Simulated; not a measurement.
# SiMg, PBE: a self-consistent calculation at fixed positions

Program: an electronic-structure code (development build), plane waves with its own PAW datasets. The system is an isolated atom, molecule or cluster in a periodic box.

## Input

Lengths are in Å, energies in eV and positions fractional. Keys for the starting density, mixing and convergence are left out.

```yaml
crystal:
  lattice:
    - [10.931062, 0.0, 0.0]
    - [0.0, 7.644953, 0.0]
    - [0.0, 0.0, 9.145227]
  atoms:
    - { symbol: Si, position: [0.676557, 0.159921, 0.346952] }
    - { symbol: Mg, position: [0.507466, 0.151598, 0.168091] }
kpoints:
  mp_grid: { grid: [1, 1, 1], shift: [0.0, 0.0, 0.0] }
magnetization:
  spin_polarized: false
scf:
  occupations: { method: fermi_dirac }
  lower_state_search: "off"
hamiltonian:
  pseudopotentials: { kind: paw }
  xc: pbe
basis:
  ecutwfc: 420
```

## Result

- Free energy: -2554.2869 eV per cell, -1277.1434 eV per atom (its zero depends on the PAW datasets)
- Energy extrapolated to zero smearing: -2554.1392 eV per cell
- Valence electrons: 14
- k-points at the start of the run: 1
- Spin: not polarised

Electrons near each atom are the smooth valence density's integral over a sphere (radii in Å: Si 1.40, Mg 1.40). The spheres may overlap, only waves up to 11 Å⁻¹ are summed, and the values aren't ionic charges.

| Atom | Electrons |
|---|---|
| Si 1 | 2.74 |
| Mg 2 | 8.80 |

Long-wave Fourier components of the smooth valence density, as its integral over the cell times exp(-iG·r), in electrons:

| h k l | d, Å | Re | Im |
|---|---|---|---|
| 1 0 0 | 10.931 | -11.1 | 3.89 |
| 0 0 1 | 9.145 | 2.44 | -11.1 |
| 0 1 0 | 7.645 | 7.06 | -10.2 |
| 1 0 1 | 7.014 | -0.65 | 7.68 |
| 1 0 -1 | 7.014 | -6.28 | -10.4 |
| 1 1 0 | 6.265 | -3.17 | 10.0 |
| 1 -1 0 | 6.265 | -8.47 | -6.60 |
| 0 1 1 | 5.865 | -6.62 | -7.74 |
| 0 1 -1 | 5.865 | 9.76 | 3.61 |
| 2 0 0 | 5.465 | 6.92 | -3.12 |
| 1 1 1 | 5.168 | 5.17 | 5.06 |
| 1 1 -1 | 5.168 | -11.0 | -0.66 |
| 1 -1 1 | 5.168 | -6.68 | 3.39 |
| 1 -1 -1 | 5.168 | 4.47 | -10.0 |

This state isn't known to be the ground state.
